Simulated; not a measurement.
# In4Sr2As4, a composed functional: a self-consistent calculation at fixed positions

Program: an electronic-structure code (development build), plane waves with its own PAW datasets. The cell is disordered. It was generated, and needn't be a real material.

## Input

Lengths are in Å, energies in eV and positions fractional. Keys for the starting density, mixing and convergence are left out.

```yaml
crystal:
  lattice:
    - [6.952572, 0.648515, -0.213086]
    - [0.151221, 6.342527, 0.432817]
    - [0.076705, -0.129871, 7.058093]
  atoms:
    - { symbol: In, position: [0.941422, 0.853597, 0.355495] }
    - { symbol: In, position: [0.155938, 0.997642, 0.711713] }
    - { symbol: In, position: [0.756038, 0.836753, 0.780391] }
    - { symbol: In, position: [0.49724, 0.043572, 0.43944] }
    - { symbol: Sr, position: [0.40932, 0.499238, 0.69174] }
    - { symbol: Sr, position: [0.633455, 0.509473, 0.183323] }
    - { symbol: As, position: [0.384689, 0.126701, 0.034409] }
    - { symbol: As, position: [0.862123, 0.347796, 0.582686] }
    - { symbol: As, position: [0.030902, 0.378501, 0.937233] }
    - { symbol: As, position: [0.180238, 0.446376, 0.291536] }
kpoints:
  mp_grid: { grid: [3, 3, 3], shift: [0.0, 0.5, 0.5] }
magnetization:
  spin_polarized: false
scf:
  occupations: { method: gaussian, width: 0.0525 }
  lower_state_search: "off"
hamiltonian:
  pseudopotentials: { kind: paw }
  xc: { exchange: { rpw86: 0.66, b88: 0.34 }, correlation: pbe }
basis:
  ecutwfc: 420
```

## Result

- Free energy: -49218.0519 eV per cell, -4921.8052 eV per atom (its zero depends on the PAW datasets)
- Energy extrapolated to zero smearing: -49218.0460 eV per cell
- Valence electrons: 132
- k-points at the start of the run: 14
- Spin: not polarised

Electrons near each atom are the smooth valence density's integral over a sphere (radii in Å: In 1.40, Sr 1.40, As 1.40). The spheres may overlap, only waves up to 11 Å⁻¹ are summed, and the values aren't ionic charges.

| Atom | Electrons |
|---|---|
| In 1 | 11.33 |
| In 2 | 11.41 |
| In 3 | 11.34 |
| In 4 | 11.39 |
| Sr 5 | 8.02 |
| Sr 6 | 7.99 |
| As 7 | 13.81 |
| As 8 | 13.81 |
| As 9 | 13.82 |
| As 10 | 13.80 |

Long-wave Fourier components of the smooth valence density, as the integral over the cell of the density times exp(-iG·r), in electrons:

| h k l | d, Å | Re | Im |
|---|---|---|---|
| 0 0 1 | 7.048 | -7.28 | 5.19 |
| 1 0 0 | 6.938 | 11.6 | -6.20 |
| 0 1 0 | 6.309 | -2.06 | -18.5 |
| 1 0 -1 | 5.013 | 3.76 | -17.3 |
| 1 1 0 | 4.961 | -28.7 | -1.06 |
| 1 0 1 | 4.878 | -11.2 | -3.91 |
| 0 1 1 | 4.829 | -5.50 | 1.45 |
| 0 1 -1 | 4.582 | -4.41 | -16.0 |
| 1 -1 0 | 4.420 | 1.78 | -1.52 |
| 1 1 1 | 4.099 | 1.96 | 2.94 |
| 1 1 -1 | 4.016 | -36.6 | -13.5 |
| 1 -1 -1 | 3.840 | 10.9 | -4.81 |
| 1 -1 1 | 3.656 | 3.31 | 2.07 |
| 0 0 2 | 3.524 | -5.14 | 4.97 |

This state isn't known to be the ground state.
